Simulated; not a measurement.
# Sn2Ru2Yb, PBE0: a self-consistent calculation at fixed positions

Program: an electronic-structure code (development build), plane waves with its own PAW datasets. The cell is a known structure type with other elements put in, at an estimated volume. It was generated, and needn't be a real material.

## Input

Lengths are in Å, energies in eV and positions fractional. Keys for the starting density, mixing and convergence are left out.

```yaml
crystal:
  lattice:
    - [0.0, 4.475064, 0.0]
    - [4.475064, 0.0, 0.0]
    - [2.237532, 2.237532, -5.197484]
  atoms:
    - { symbol: Sn, position: [0.375, 0.375, 0.25] }
    - { symbol: Sn, position: [0.625, 0.625, 0.75] }
    - { symbol: Ru, position: [0.75, 0.25, 0.5] }
    - { symbol: Ru, position: [0.25, 0.75, 0.5] }
    - { symbol: Yb, position: [0.0, 0.0, 0.0] }
kpoints:
  mp_grid: { grid: [3, 3, 2], shift: [0, 0, 0] }
magnetization:
  spin_polarized: false
scf:
  occupations: { method: fermi_dirac }
hamiltonian:
  pseudopotentials: { kind: paw }
  xc: pbe0
basis:
  ecutwfc: 420
```

## Result

The hybrid ran on the mesh above. Its free energy and density were then corrected to a 5×5×4 mesh, by adding the change that a PBE run showed between the two meshes.

- Free energy: -37607.5337 eV per cell, -7521.5067 eV per atom (its zero depends on the PAW datasets)
- Valence electrons: 84
- k-points at the start of the run: 8
- Spin: not polarised

Electrons near each atom are the smooth valence density's integral over a sphere (radii in Å: Sn 1.40, Ru 1.40, Yb 1.40). The spheres may overlap, only waves up to 11 Å⁻¹ are summed, and the values aren't ionic charges.

| Atom | Electrons |
|---|---|
| Sn 1 | 12.67 |
| Sn 2 | 12.67 |
| Ru 3 | 15.23 |
| Ru 4 | 15.23 |
| Yb 5 | 22.02 |

Long-wave Fourier components of the smooth valence density, as its integral over the cell times exp(-iG·r), in electrons:

| h k l | d, Å | Re | Im |
|---|---|---|---|
| 0 0 1 | 5.197 | -6.35 | 0.00 |
| 0 1 0 | 4.110 | 4.76 | 0.00 |
| 0 1 1 | 4.110 | 4.77 | 0.00 |
| 1 0 0 | 4.110 | 4.76 | 0.00 |
| 1 0 1 | 4.110 | 4.77 | 0.00 |
| 1 1 1 | 3.164 | 13.8 | 0.00 |
| 1 -1 0 | 3.164 | 13.8 | 0.00 |
| 0 1 2 | 2.740 | 26.2 | 0.00 |
| 0 1 -1 | 2.740 | 26.2 | 0.00 |
| 1 0 2 | 2.740 | 26.2 | 0.00 |
| 1 0 -1 | 2.740 | 26.2 | 0.00 |
| 1 1 0 | 2.703 | 32.9 | 0.00 |
| 1 1 2 | 2.703 | 32.9 | 0.00 |
| 1 -1 1 | 2.703 | 32.9 | 0.00 |

This state isn't known to be the ground state.
